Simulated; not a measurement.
# CoS4Mo2, PBE with spin-orbit coupling: a self-consistent calculation at fixed positions

Program: an electronic-structure code (development build), plane waves with its own PAW datasets. The cell matches entry 2106827 of the Crystallography Open Database, at 1.038 times its volume per atom.

## Input

Lengths are in Å, energies in eV and positions fractional. Keys for the starting density, mixing and convergence are left out.

```yaml
crystal:
  lattice:
    - [0.0, 3.318023, 0.0]
    - [3.740932, -1.659012, 5.226742]
    - [2.886508, 0.0, -5.226742]
  atoms:
    - { symbol: Co, position: [0.0, 0.0, 0.0], spin: 3, spin_axis: [0.48344, 0.0, -0.87538] }
    - { symbol: S, position: [0.3622, 0.7244, 0.0228] }
    - { symbol: S, position: [0.6378, 0.2756, 0.9772] }
    - { symbol: S, position: [0.1045, 0.209, 0.4411] }
    - { symbol: S, position: [0.8955, 0.791, 0.5589] }
    - { symbol: Mo, position: [0.2569, 0.5138, 0.3095], spin: -2, spin_axis: [0.48344, 0.0, -0.87538] }
    - { symbol: Mo, position: [0.7431, 0.4862, 0.6905], spin: 2, spin_axis: [0.48344, 0.0, -0.87538] }
kpoints:
  mp_grid: { grid: [6, 3, 4], shift: [0.5, 0.5, 0.5] }
magnetization:
  noncollinear: true
  spin_orbit: true
scf:
  occupations: { method: fermi_dirac }
hamiltonian:
  pseudopotentials: { kind: paw_fr }
  xc: pbe
basis:
  ecutwfc: 420
```

## Result

- Free energy: -18653.2833 eV per cell, -2664.7548 eV per atom (its zero depends on the PAW datasets)
- Energy extrapolated to zero smearing: -18653.2209 eV per cell
- Valence electrons: 69
- k-points at the start of the run: 72
- Spin: spinor wavefunctions
- Total spin moment of the cell: about (-0.9, 0.2, -1.4) μB

Electrons near each atom are the smooth valence density's integral over a sphere (radii in Å: Co 1.39, S 1.32, Mo 1.40). The spheres may overlap, only waves up to 11 Å⁻¹ are summed, and the values aren't ionic charges. The spin moments are the program's own, under a smooth weight round each atom that overlaps its neighbours', so an atom can show some of a neighbour's spin and they needn't add up to the total.

| Atom | Electrons | Spin moment (x, y, z), μB |
|---|---|---|
| Co 1 | 16.56 | -0.84, 0.15, -1.26 |
| S 2 | 5.45 | -0.03, 0.01, -0.04 |
| S 3 | 5.45 | -0.03, 0.01, -0.04 |
| S 4 | 5.54 | -0.01, 0.00, -0.02 |
| S 5 | 5.54 | -0.01, 0.00, -0.02 |
| Mo 6 | 12.77 | 0.00, 0.00, 0.00 |
| Mo 7 | 12.77 | 0.00, 0.00, 0.00 |

Long-wave Fourier components of the smooth valence density, as its integral over the cell times exp(-iG·r), in electrons:

| h k l | d, Å | Re | Im |
|---|---|---|---|
| 0 1 0 | 5.801 | -6.87 | 0.00 |
| 0 0 1 | 5.389 | 7.44 | 0.00 |
| 0 1 -1 | 5.227 | 19.8 | 0.00 |
| 0 1 1 | 3.303 | 17.0 | 0.00 |
| 0 2 -1 | 3.191 | 10.1 | 0.00 |
| 1 -1 0 | 3.190 | 13.0 | 0.00 |
| 1 0 0 | 3.190 | 13.0 | 0.00 |
| 0 1 -2 | 2.983 | 19.8 | 0.00 |
| 0 2 0 | 2.901 | 18.0 | 0.00 |
| 1 0 -1 | 2.900 | 21.2 | 0.00 |
| 1 -1 1 | 2.900 | 21.2 | 0.00 |
| 0 0 2 | 2.695 | 9.16 | 0.00 |
| 0 2 -2 | 2.613 | -6.31 | 0.00 |
| 1 -1 -1 | 2.613 | -7.05 | 0.00 |

This state isn't known to be the ground state.
